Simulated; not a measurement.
# Ba3Bi3Na3, a composed functional: a self-consistent calculation at fixed positions

Program: an electronic-structure code (development build), plane waves with its own PAW datasets. The cell is a slab in vacuum. It was generated, and needn't be a real material.

## Input

Lengths are in Å, energies in eV and positions fractional. Keys for the starting density, mixing and convergence are left out.

```yaml
crystal:
  lattice:
    - [8.589231, 0.0, 0.0]
    - [-0.005015, -4.950598, 0.0]
    - [0.0, 0.0, 17.465556]
  atoms:
    - { symbol: Ba, position: [0.663083, 0.063198, 0.200286] }
    - { symbol: Ba, position: [0.080114, 0.134431, 0.386673] }
    - { symbol: Ba, position: [0.149638, 0.05675, 0.144398] }
    - { symbol: Bi, position: [0.497166, 0.040075, 0.384525] }
    - { symbol: Na, position: [0.734904, 0.496081, 0.384066] }
    - { symbol: Na, position: [0.375243, 0.548395, 0.283191] }
    - { symbol: Na, position: [0.838897, 0.543719, 0.065597] }
    - { symbol: Bi, position: [0.934492, 0.517181, 0.250261] }
    - { symbol: Bi, position: [0.44301, 0.585137, 0.083232] }
kpoints:
  mp_grid: { grid: [2, 4, 1], shift: [0.5, 0.0, 0.0] }
magnetization:
  spin_polarized: false
scf:
  occupations: { method: fermi_dirac }
  lower_state_search: "off"
hamiltonian:
  pseudopotentials: { kind: paw }
  xc: { exchange: r2scan, correlation: pbesol }
basis:
  ecutwfc: 500
```

## Result

- Free energy: -59676.5504 eV per cell, -6630.7278 eV per atom (its zero depends on the PAW datasets)
- Energy extrapolated to zero smearing: -59676.4770 eV per cell
- Valence electrons: 102
- k-points at the start of the run: 4
- Spin: not polarised

Electrons near each atom are the smooth valence density's integral over a sphere (radii in Å: Ba 1.40, Bi 1.40, Na 1.40). The spheres may overlap, only waves up to 11 Å⁻¹ are summed, and the values aren't ionic charges.

| Atom | Electrons |
|---|---|
| Ba 1 | 7.37 |
| Ba 2 | 7.35 |
| Ba 3 | 7.34 |
| Bi 4 | 12.91 |
| Na 5 | 8.30 |
| Na 6 | 8.26 |
| Na 7 | 8.19 |
| Bi 8 | 13.05 |
| Bi 9 | 12.85 |

Long-wave Fourier components of the smooth valence density, as the integral over the cell of the density times exp(-iG·r), in electrons:

| h k l | d, Å | Re | Im |
|---|---|---|---|
| 0 0 1 | 17.466 | 3.05 | -73.0 |
| 0 0 2 | 8.733 | -14.3 | 2.74 |
| 1 0 0 | 8.589 | -9.22 | 6.31 |
| 1 0 1 | 7.708 | 5.77 | 1.67 |
| 1 0 -1 | 7.708 | -3.07 | -4.66 |
| 1 0 2 | 6.124 | -11.7 | -5.09 |
| 1 0 -2 | 6.124 | -5.88 | 3.29 |
| 0 0 3 | 5.822 | 10.9 | -22.4 |
| 0 1 0 | 4.951 | -17.1 | -0.71 |
| 1 0 3 | 4.819 | -6.34 | 17.6 |
| 1 0 -3 | 4.819 | -6.87 | -13.6 |
| 0 1 1 | 4.763 | -16.0 | 22.0 |
| 0 1 -1 | 4.763 | -12.7 | -1.62 |
| 0 0 4 | 4.366 | -16.8 | -8.68 |

This state isn't known to be the ground state.
